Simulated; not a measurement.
# Li2O3Pr, PBE: a self-consistent calculation at fixed positions

Program: an electronic-structure code (development build), plane waves with its own PAW datasets. The cell is a slab in vacuum. It was generated, and needn't be a real material.

## Input

Lengths are in Å, energies in eV and positions fractional. Keys for the starting density, mixing and convergence are left out.

```yaml
crystal:
  lattice:
    - [3.43515, 0.0, 0.0]
    - [0.000611, 4.379795, 0.0]
    - [0.0, 0.0, 12.428595]
  atoms:
    - { symbol: Li, position: [0.537435, 0.285824, 0.301745] }
    - { symbol: Li, position: [0.514278, 0.235424, 0.073583] }
    - { symbol: O, position: [0.064391, 0.248552, 0.203979] }
    - { symbol: O, position: [0.522459, 0.765911, 0.080153] }
    - { symbol: O, position: [0.495058, 0.724401, 0.299224] }
    - { symbol: Pr, position: [0.998773, 0.747208, 0.200668] }
kpoints:
  mp_grid: { grid: [5, 4, 1], shift: [0.5, 0.5, 0.0] }
magnetization:
  spin_polarized: false
scf:
  occupations: { method: fermi_dirac }
  lower_state_search: "off"
hamiltonian:
  pseudopotentials: { kind: paw }
  xc: pbe
basis:
  ecutwfc: 420
```

## Result

- Free energy: -9052.5643 eV per cell, -1508.7607 eV per atom (its zero depends on the PAW datasets)
- Energy extrapolated to zero smearing: -9052.4272 eV per cell
- Valence electrons: 37
- k-points at the start of the run: 10
- Spin: not polarised

Electrons near each atom are the smooth valence density's integral over a sphere (radii in Å: Li 1.40, O 0.95, Pr 1.40). The spheres may overlap, only waves up to 11 Å⁻¹ are summed, and the values aren't ionic charges.

| Atom | Electrons |
|---|---|
| Li 1 | 3.16 |
| Li 2 | 2.72 |
| O 3 | 5.70 |
| O 4 | 5.61 |
| O 5 | 5.73 |
| Pr 6 | 10.94 |

Long-wave Fourier components of the smooth valence density, as its integral over the cell times exp(-iG·r), in electrons:

| h k l | d, Å | Re | Im |
|---|---|---|---|
| 0 0 1 | 12.429 | 10.5 | -29.9 |
| 0 0 2 | 6.214 | -15.3 | -11.2 |
| 0 1 0 | 4.380 | -0.72 | 9.63 |
| 0 0 3 | 4.143 | -3.80 | 5.26 |
| 0 1 1 | 4.131 | 8.21 | 3.81 |
| 0 1 -1 | 4.131 | -6.12 | 1.76 |
| 0 1 2 | 3.580 | 3.62 | -3.58 |
| 0 1 -2 | 3.580 | -0.65 | -1.00 |
| 1 0 0 | 3.435 | -2.55 | -0.72 |
| 1 0 1 | 3.311 | -1.74 | -0.59 |
| 1 0 -1 | 3.311 | 0.45 | 0.87 |
| 0 0 4 | 3.107 | 3.33 | -2.36 |
| 0 1 3 | 3.010 | -0.16 | -0.24 |
| 0 1 -3 | 3.010 | -1.52 | 2.47 |

This state isn't known to be the ground state.
